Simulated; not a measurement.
# Tl3Ta3Mg3, r2SCAN: a self-consistent calculation at fixed positions

Program: an electronic-structure code (development build), plane waves with its own PAW datasets. The cell is a known structure type with other elements put in, then strained and with its atoms displaced. It was generated, and needn't be a real material.

## Input

Lengths are in Å, energies in eV and positions fractional. Keys for the starting density, mixing and convergence are left out.

```yaml
crystal:
  lattice:
    - [3.612803, 6.200428, -0.031319]
    - [-3.575653, 6.17898, -0.015123]
    - [-0.009926, -0.016432, 4.386302]
  atoms:
    - { symbol: Tl, position: [0.331701, 0.3418, 0.513017] }
    - { symbol: Tl, position: [0.678267, 0.667202, 0.501267] }
    - { symbol: Tl, position: [0.005753, 0.995697, 0.002036] }
    - { symbol: Ta, position: [0.578834, 0.421001, 0.992509] }
    - { symbol: Ta, position: [0.430337, 0.979519, 0.035272] }
    - { symbol: Ta, position: [0.004602, 0.569134, 0.996363] }
    - { symbol: Mg, position: [0.257485, 0.726247, 0.511285] }
    - { symbol: Mg, position: [0.756473, 0.994311, 0.531896] }
    - { symbol: Mg, position: [0.014452, 0.22684, 0.496228] }
kpoints:
  mp_grid: { grid: [3, 3, 4], shift: [0.5, 0.0, 0.0] }
magnetization:
  spin_polarized: false
scf:
  occupations: { method: fermi_dirac, width: 0.0114 }
  lower_state_search: "off"
hamiltonian:
  pseudopotentials: { kind: paw }
  xc: r2scan
basis:
  ecutwfc: 500
```

## Result

- Free energy: -69981.4058 eV per cell, -7775.7118 eV per atom (its zero depends on the PAW datasets)
- Energy extrapolated to zero smearing: -69981.4052 eV per cell
- Valence electrons: 108
- k-points at the start of the run: 19
- Spin: not polarised

Electrons near each atom are the smooth valence density's integral over a sphere (radii in Å: Tl 1.40, Ta 1.40, Mg 1.40). The spheres may overlap, only waves up to 11 Å⁻¹ are summed, and the values aren't ionic charges.

| Atom | Electrons |
|---|---|
| Tl 1 | 11.59 |
| Tl 2 | 11.58 |
| Tl 3 | 11.58 |
| Ta 4 | 10.78 |
| Ta 5 | 10.78 |
| Ta 6 | 10.80 |
| Mg 7 | 9.12 |
| Mg 8 | 9.06 |
| Mg 9 | 9.05 |

Long-wave Fourier components of the smooth valence density, as its integral over the cell times exp(-iG·r), in electrons:

| h k l | d, Å | Re | Im |
|---|---|---|---|
| 1 0 0 | 6.232 | 1.13 | -0.65 |
| 0 1 0 | 6.200 | -0.18 | 1.75 |
| 1 1 0 | 6.189 | 1.15 | 0.54 |
| 0 0 1 | 4.386 | -6.58 | 1.39 |
| 1 0 -1 | 3.600 | 3.74 | -0.30 |
| 1 -1 0 | 3.594 | 9.18 | 4.08 |
| 1 1 -1 | 3.591 | 6.38 | -3.57 |
| 2 1 0 | 3.588 | 7.49 | -2.88 |
| 0 1 1 | 3.581 | 3.00 | -1.03 |
| 0 1 -1 | 3.581 | 2.89 | 1.59 |
| 1 0 1 | 3.574 | 0.93 | 1.34 |
| 1 2 0 | 3.570 | 6.92 | -2.53 |
| 1 1 1 | 3.566 | -0.31 | -0.03 |
| 2 0 0 | 3.116 | 6.37 | -0.88 |

This state isn't known to be the ground state.
